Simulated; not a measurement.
# CoHo, a composed functional: a self-consistent calculation at fixed positions

Program: an electronic-structure code (development build), plane waves with its own PAW datasets. The system is an isolated atom, molecule or cluster in a periodic box.

## Input

Lengths are in Å, energies in eV and positions fractional. Keys for the starting density, mixing and convergence are left out.

```yaml
crystal:
  lattice:
    - [12.389332, 0.0, 0.0]
    - [0.0, 10.598815, 0.0]
    - [0.0, 0.0, 12.610416]
  atoms:
    - { symbol: Co, position: [0.096209, 0.714095, 0.447791] }
    - { symbol: Ho, position: [0.945664, 0.582071, 0.253054] }
kpoints:
  mp_grid: { grid: [1, 1, 1], shift: [0.0, 0.0, 0.0] }
magnetization:
  spin_polarized: false
scf:
  occupations: { method: fermi_dirac }
  lower_state_search: "off"
hamiltonian:
  pseudopotentials: { kind: paw }
  xc:
    exchange: { pbe: { weight: 1.0, kappa: 0.795, mu: 0.1078 } }
    correlation: lyp
basis:
  ecutwfc: 420
```

## Result

- Free energy: -16237.1778 eV per cell, -8118.5889 eV per atom (its zero depends on the PAW datasets)
- Energy extrapolated to zero smearing: -16236.5159 eV per cell
- Valence electrons: 38
- k-points at the start of the run: 1
- Spin: not polarised

Electrons near each atom are the smooth valence density's integral over a sphere (radii in Å: Co 1.39, Ho 1.40). The spheres may overlap, only waves up to 11 Å⁻¹ are summed, and the values aren't ionic charges.

| Atom | Electrons |
|---|---|
| Co 1 | 15.86 |
| Ho 2 | 18.82 |

Long-wave Fourier components of the smooth valence density, as its integral over the cell times exp(-iG·r), in electrons:

| h k l | d, Å | Re | Im |
|---|---|---|---|
| 0 0 1 | 12.610 | -16.3 | -25.5 |
| 1 0 0 | 12.389 | 32.7 | -2.84 |
| 0 1 0 | 10.599 | -21.0 | 26.0 |
| 1 0 1 | 8.838 | -9.76 | -14.0 |
| 1 0 -1 | 8.838 | -16.7 | 31.4 |
| 0 1 1 | 8.114 | 18.4 | 2.62 |
| 0 1 -1 | 8.114 | -10.8 | -33.1 |
| 1 1 0 | 8.054 | -12.9 | 18.5 |
| 1 -1 0 | 8.054 | -24.6 | -25.5 |
| 1 1 1 | 6.788 | 2.91 | 2.23 |
| 1 1 -1 | 6.788 | -13.2 | -30.6 |
| 1 -1 1 | 6.788 | -6.21 | 26.5 |
| 1 -1 -1 | 6.788 | 29.0 | -5.56 |
| 0 0 2 | 6.305 | -5.86 | 10.4 |

This state isn't known to be the ground state.
